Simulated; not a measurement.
# Fe4Co4Si4, r2SCAN: a self-consistent calculation at fixed positions

Program: an electronic-structure code (development build), plane waves with its own PAW datasets. The cell is a known structure type with other elements put in, then strained and with its atoms displaced. It was generated, and needn't be a real material.

## Input

Lengths are in Å, energies in eV and positions fractional. Keys for the starting density, mixing and convergence are left out.

```yaml
crystal:
  lattice:
    - [5.649326, -0.309296, 0.033695]
    - [-0.194758, 3.605167, 0.044849]
    - [0.03944, 0.083367, 6.467689]
  atoms:
    - { symbol: Fe, position: [0.99471, 0.242783, 0.17654] }
    - { symbol: Fe, position: [0.527653, 0.76223, 0.663064] }
    - { symbol: Fe, position: [0.486174, 0.226541, 0.339631] }
    - { symbol: Fe, position: [0.019949, 0.739496, 0.822767] }
    - { symbol: Co, position: [0.191958, 0.244473, 0.581955] }
    - { symbol: Co, position: [0.313549, 0.76611, 0.066017] }
    - { symbol: Co, position: [0.674297, 0.249935, 0.93296] }
    - { symbol: Co, position: [0.816796, 0.746693, 0.434917] }
    - { symbol: Si, position: [0.769736, 0.253853, 0.626172] }
    - { symbol: Si, position: [0.731963, 0.779567, 0.113905] }
    - { symbol: Si, position: [0.291351, 0.24914, 0.871892] }
    - { symbol: Si, position: [0.236393, 0.77241, 0.402542] }
kpoints:
  mp_grid: { grid: [3, 5, 3], shift: [0.0, 0.5, 0.0] }
magnetization:
  spin_polarized: false
scf:
  occupations: { method: fermi_dirac }
  lower_state_search: "off"
hamiltonian:
  pseudopotentials: { kind: paw }
  xc: r2scan
basis:
  ecutwfc: 500
```

## Result

- Free energy: -41022.6549 eV per cell, -3418.5546 eV per atom (its zero depends on the PAW datasets)
- Energy extrapolated to zero smearing: -41022.3970 eV per cell
- Valence electrons: 148
- k-points at the start of the run: 23
- Spin: not polarised

Electrons near each atom are the smooth valence density's integral over a sphere (radii in Å: Fe 1.40, Co 1.39, Si 1.40). The spheres may overlap, only waves up to 11 Å⁻¹ are summed, and the values aren't ionic charges.

| Atom | Electrons |
|---|---|
| Fe 1 | 15.96 |
| Fe 2 | 16.35 |
| Fe 3 | 16.16 |
| Fe 4 | 16.07 |
| Co 5 | 17.78 |
| Co 6 | 17.46 |
| Co 7 | 17.70 |
| Co 8 | 17.60 |
| Si 9 | 4.60 |
| Si 10 | 4.40 |
| Si 11 | 4.71 |
| Si 12 | 4.51 |

Long-wave Fourier components of the smooth valence density, as the integral over the cell of the density times exp(-iG·r), in electrons:

| h k l | d, Å | Re | Im |
|---|---|---|---|
| 0 0 1 | 6.466 | -2.05 | 2.39 |
| 1 0 0 | 5.624 | -1.60 | -0.84 |
| 1 0 1 | 4.273 | 4.18 | -1.97 |
| 1 0 -1 | 4.214 | 3.42 | -1.04 |
| 0 1 0 | 3.588 | 4.77 | -0.08 |
| 0 0 2 | 3.233 | 8.82 | -1.50 |
| 1 -1 0 | 3.186 | -1.71 | -3.44 |
| 0 1 1 | 3.173 | -16.0 | -3.08 |
| 0 1 -1 | 3.103 | 15.1 | 1.69 |
| 1 1 0 | 2.886 | -4.85 | -0.11 |
| 1 -1 -1 | 2.876 | -40.4 | -0.98 |
| 1 -1 1 | 2.841 | -38.7 | 0.95 |
| 1 0 2 | 2.820 | -31.8 | 0.00 |
| 2 0 0 | 2.812 | 6.48 | -3.77 |

This state isn't known to be the ground state. Spin polarisation was switched off, and a magnetic state may lie much lower.
